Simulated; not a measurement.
# NiGa, PBE: a self-consistent calculation at fixed positions

Program: an electronic-structure code (development build), plane waves with its own PAW datasets. The cell is a known structure type with other elements put in, then strained and with its atoms displaced. It was generated, and needn't be a real material.

## Input

Lengths are in Å, energies in eV and positions fractional. Keys for the starting density, mixing and convergence are left out.

```yaml
crystal:
  lattice:
    - [2.91356, 0.002149, -0.010847]
    - [0.002149, 2.887978, -0.011574]
    - [-0.010847, -0.011574, 2.931846]
  atoms:
    - { symbol: Ni, position: [0.353769, 0.481795, 0.552256] }
    - { symbol: Ga, position: [0.054639, 0.023208, 0.888677] }
kpoints:
  mp_grid: { grid: [6, 6, 6], shift: [0.0, 0.5, 0.0] }
magnetization:
  spin_polarized: false
scf:
  occupations: { method: fermi_dirac, width: 0.0149 }
  lower_state_search: "off"
hamiltonian:
  pseudopotentials: { kind: paw }
  xc: pbe
basis:
  ecutwfc: 420
```

## Result

- Free energy: -9621.0141 eV per cell, -4810.5070 eV per atom (its zero depends on the PAW datasets)
- Energy extrapolated to zero smearing: -9621.0137 eV per cell
- Valence electrons: 31
- k-points at the start of the run: 108
- Spin: not polarised

Electrons near each atom are the smooth valence density's integral over a sphere (radii in Å: Ni 1.38, Ga 1.40). The spheres may overlap, only waves up to 11 Å⁻¹ are summed, and the values aren't ionic charges.

| Atom | Electrons |
|---|---|
| Ni 1 | 18.51 |
| Ga 2 | 13.29 |

Long-wave Fourier components of the smooth valence density, as its integral over the cell times exp(-iG·r), in electrons:

| h k l | d, Å | Re | Im |
|---|---|---|---|
| 0 0 1 | 2.932 | -5.94 | 10.2 |
| 1 0 0 | 2.913 | 0.28 | -13.8 |
| 0 1 0 | 2.888 | -4.54 | -2.84 |
| 1 0 -1 | 2.074 | 6.89 | 4.08 |
| 0 1 -1 | 2.066 | 14.3 | -0.67 |
| 1 0 1 | 2.059 | 15.6 | 8.45 |
| 1 1 0 | 2.053 | 11.6 | 5.86 |
| 1 -1 0 | 2.050 | 14.3 | 6.31 |
| 0 1 1 | 2.049 | 16.4 | 1.42 |
| 1 1 -1 | 1.690 | 0.38 | -14.3 |
| 1 -1 1 | 1.680 | -2.71 | -1.22 |
| 1 -1 -1 | 1.679 | -0.06 | -12.7 |
| 1 1 1 | 1.673 | -0.96 | -4.52 |
| 0 0 2 | 1.466 | 6.90 | 0.49 |

This state isn't known to be the ground state.
